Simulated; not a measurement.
# YV2O8K3, a composed functional: a self-consistent calculation at fixed positions

Program: an electronic-structure code (development build), plane waves with its own PAW datasets. The cell matches entry 4331323 of the Crystallography Open Database, at 1.009 times its volume per atom.

## Input

Lengths are in Å, energies in eV and positions fractional. Keys for the starting density, mixing and convergence are left out.

```yaml
crystal:
  lattice:
    - [5.90718439, 0.0, 0.0]
    - [-2.9535922, 5.11577476, 0.0]
    - [0.0, 0.0, 7.65318877]
  atoms:
    - { symbol: "Y", position: [0.0, 0.0, 0.5] }
    - { symbol: V, position: [0.6667, 0.3333, 0.7485] }
    - { symbol: V, position: [0.3333, 0.6667, 0.2515] }
    - { symbol: O, position: [0.6667, 0.3333, 0.9587] }
    - { symbol: O, position: [0.3333, 0.6667, 0.0413] }
    - { symbol: O, position: [0.3504, 0.1752, 0.6735] }
    - { symbol: O, position: [0.8248, 0.1752, 0.6735] }
    - { symbol: O, position: [0.8248, 0.6496, 0.6735] }
    - { symbol: O, position: [0.1752, 0.3504, 0.3265] }
    - { symbol: O, position: [0.1752, 0.8248, 0.3265] }
    - { symbol: O, position: [0.6496, 0.8248, 0.3265] }
    - { symbol: K, position: [0.6667, 0.3333, 0.2931] }
    - { symbol: K, position: [0.3333, 0.6667, 0.7069] }
    - { symbol: K, position: [0.0, 0.0, 0.0] }
kpoints:
  mp_grid: { grid: [4, 4, 3], shift: [0.0, 0.0, 0.5] }
magnetization:
  spin_polarized: false
scf:
  occupations: { method: cold, width: 0.0855 }
  lower_state_search: "off"
hamiltonian:
  pseudopotentials: { kind: paw }
  xc: { exchange: { b88: 0.84, rpw86: 0.16 }, correlation: pbe }
basis:
  ecutwfc: 420
```

## Result

- Free energy: -18912.5662 eV per cell, -1350.8976 eV per atom (its zero depends on the PAW datasets)
- Energy extrapolated to zero smearing: -18912.5662 eV per cell
- Valence electrons: 112
- k-points at the start of the run: 17
- Spin: not polarised

Electrons near each atom are the smooth valence density's integral over a sphere (radii in Å: Y 1.40, V 1.40, O 0.95, K 1.40). The spheres may overlap, only waves up to 11 Å⁻¹ are summed, and the values aren't ionic charges.

| Atom | Electrons |
|---|---|
| Y 1 | 9.09 |
| V 2 | 15.23 |
| V 3 | 15.23 |
| O 4 | 5.76 |
| O 5 | 5.76 |
| O 6 | 5.75 |
| O 7 | 5.75 |
| O 8 | 5.75 |
| O 9 | 5.75 |
| O 10 | 5.75 |
| O 11 | 5.75 |
| K 12 | 7.86 |
| K 13 | 7.86 |
| K 14 | 7.80 |

Long-wave Fourier components of the smooth valence density, as its integral over the cell times exp(-iG·r), in electrons:

| h k l | d, Å | Re | Im |
|---|---|---|---|
| 0 0 1 | 7.653 | -10.9 | 0.00 |
| 0 1 0 | 5.116 | -4.69 | 0.00 |
| 1 0 0 | 5.116 | -4.69 | 0.00 |
| 1 -1 0 | 5.116 | -4.72 | 0.00 |
| 0 1 1 | 4.253 | 12.4 | 0.00 |
| 0 1 -1 | 4.253 | -23.6 | 0.00 |
| 1 0 1 | 4.253 | -23.6 | 0.00 |
| 1 0 -1 | 4.253 | 12.4 | 0.00 |
| 1 -1 1 | 4.253 | 12.4 | 0.00 |
| 1 -1 -1 | 4.253 | -23.6 | 0.00 |
| 0 0 2 | 3.827 | -25.4 | 0.00 |
| 0 1 2 | 3.064 | 18.5 | 0.00 |
| 0 1 -2 | 3.064 | 16.6 | 0.00 |
| 1 0 2 | 3.064 | 16.6 | 0.00 |

This state isn't known to be the ground state.
